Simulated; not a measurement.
# MnO, a composed functional: a self-consistent calculation at fixed positions

Program: an electronic-structure code (development build), plane waves with its own PAW datasets. The cell is a known structure type with other elements put in, then strained and with its atoms displaced. It was generated, and needn't be a real material.

## Input

Lengths are in Å, energies in eV and positions fractional. Keys for the starting density, mixing and convergence are left out.

```yaml
crystal:
  lattice:
    - [2.57399, 0.068618, -0.022492]
    - [0.068618, 2.745987, -0.007716]
    - [-0.028027, -0.009615, 3.362167]
  atoms:
    - { symbol: Mn, position: [0.05881, 0.954824, 0.992498] }
    - { symbol: O, position: [0.322369, 0.609426, 0.489574] }
kpoints:
  mp_grid: { grid: [7, 7, 5], shift: [0.0, 0.5, 0.5] }
magnetization:
  spin_polarized: false
scf:
  occupations: { method: fermi_dirac }
  lower_state_search: "off"
hamiltonian:
  pseudopotentials: { kind: paw }
  xc: { exchange: rpbe, correlation: pbe }
basis:
  ecutwfc: 420
```

## Result

- Free energy: -4469.9109 eV per cell, -2234.9554 eV per atom (its zero depends on the PAW datasets)
- Energy extrapolated to zero smearing: -4469.8461 eV per cell
- Valence electrons: 21
- k-points at the start of the run: 123
- Spin: not polarised

Electrons near each atom are the smooth valence density's integral over a sphere (radii in Å: Mn 1.40, O 0.95). The spheres may overlap, only waves up to 11 Å⁻¹ are summed, and the values aren't ionic charges.

| Atom | Electrons |
|---|---|
| Mn 1 | 14.35 |
| O 2 | 5.50 |

Long-wave Fourier components of the smooth valence density, as its integral over the cell times exp(-iG·r), in electrons:

| h k l | d, Å | Re | Im |
|---|---|---|---|
| 0 0 1 | 3.362 | 6.33 | 0.21 |
| 0 1 0 | 2.743 | 6.13 | 5.39 |
| 1 0 0 | 2.571 | 6.86 | -6.89 |
| 0 1 -1 | 2.131 | 10.2 | -0.31 |
| 0 1 1 | 2.120 | 10.2 | 0.73 |
| 1 0 -1 | 2.059 | 8.59 | -0.46 |
| 1 0 1 | 2.026 | 8.36 | 0.36 |
| 1 1 0 | 1.926 | 9.65 | 0.56 |
| 1 -1 0 | 1.829 | 4.75 | -1.71 |
| 1 1 -1 | 1.683 | 4.00 | -1.59 |
| 0 0 2 | 1.681 | 8.54 | 0.89 |
| 1 1 1 | 1.660 | 4.12 | -1.25 |
| 1 -1 -1 | 1.613 | 4.75 | -5.73 |
| 1 -1 1 | 1.601 | 5.29 | -5.18 |

This state isn't known to be the ground state.
